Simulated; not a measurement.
# Ba3P3Na3, PBE: a self-consistent calculation at fixed positions

Program: an electronic-structure code (development build), plane waves with its own PAW datasets. The cell is strained, with displaced atoms. It was generated, and needn't be a real material.

## Input

Lengths are in Å, energies in eV and positions fractional. Keys for the starting density, mixing and convergence are left out.

```yaml
crystal:
  lattice:
    - [4.118466, 7.086806, -0.018656]
    - [-4.121576, 7.088602, 0.01559]
    - [-0.020168, -0.001043, 4.793564]
  atoms:
    - { symbol: Ba, position: [0.574928, 0.410831, 0.494726] }
    - { symbol: Ba, position: [0.416033, 0.011578, 0.49277] }
    - { symbol: Ba, position: [0.006028, 0.598151, 0.491875] }
    - { symbol: P, position: [0.325882, 0.348081, 0.994836] }
    - { symbol: P, position: [0.66492, 0.670832, 0.005279] }
    - { symbol: Na, position: [0.239369, 0.744052, 0.002533] }
    - { symbol: Na, position: [0.763556, 0.005797, 0.00655] }
    - { symbol: Na, position: [0.005132, 0.226281, 0.003103] }
    - { symbol: P, position: [0.999181, 0.999156, 0.495986] }
kpoints:
  mp_grid: { grid: [3, 3, 4], shift: [0.0, 0.0, 0.5] }
magnetization:
  spin_polarized: false
scf:
  occupations: { method: gaussian, width: 0.273 }
  lower_state_search: "off"
hamiltonian:
  pseudopotentials: { kind: paw }
  xc: pbe
basis:
  ecutwfc: 420
```

## Result

- Free energy: -24581.8957 eV per cell, -2731.3217 eV per atom (its zero depends on the PAW datasets)
- Energy extrapolated to zero smearing: -24581.8957 eV per cell
- Valence electrons: 72
- k-points at the start of the run: 18
- Spin: not polarised

Electrons near each atom are the smooth valence density's integral over a sphere (radii in Å: Ba 1.40, P 1.39, Na 1.40). The spheres may overlap, only waves up to 11 Å⁻¹ are summed, and the values aren't ionic charges.

| Atom | Electrons |
|---|---|
| Ba 1 | 7.35 |
| Ba 2 | 7.34 |
| Ba 3 | 7.36 |
| P 4 | 4.32 |
| P 5 | 4.24 |
| Na 6 | 8.29 |
| Na 7 | 8.28 |
| Na 8 | 8.26 |
| P 9 | 4.27 |

Long-wave Fourier components of the smooth valence density, as the integral over the cell of the density times exp(-iG·r), in electrons:

| h k l | d, Å | Re | Im |
|---|---|---|---|
| 0 1 0 | 7.125 | 3.66 | -0.08 |
| 1 0 0 | 7.122 | 3.70 | -1.05 |
| 1 1 0 | 7.088 | 4.82 | 3.06 |
| 0 0 1 | 4.793 | 8.31 | -1.49 |
| 1 -1 0 | 4.120 | -2.36 | 4.48 |
| 1 2 0 | 4.100 | -5.19 | 1.85 |
| 2 1 0 | 4.098 | -1.98 | -3.28 |
| 1 0 -1 | 3.990 | 6.07 | 0.23 |
| 0 1 1 | 3.990 | 5.56 | -0.18 |
| 1 1 -1 | 3.971 | 6.62 | -0.52 |
| 1 1 1 | 3.970 | 6.75 | -0.50 |
| 0 1 -1 | 3.964 | 5.23 | 0.38 |
| 1 0 1 | 3.963 | 6.70 | -0.08 |
| 0 2 0 | 3.563 | 1.43 | -3.62 |

This state isn't known to be the ground state.
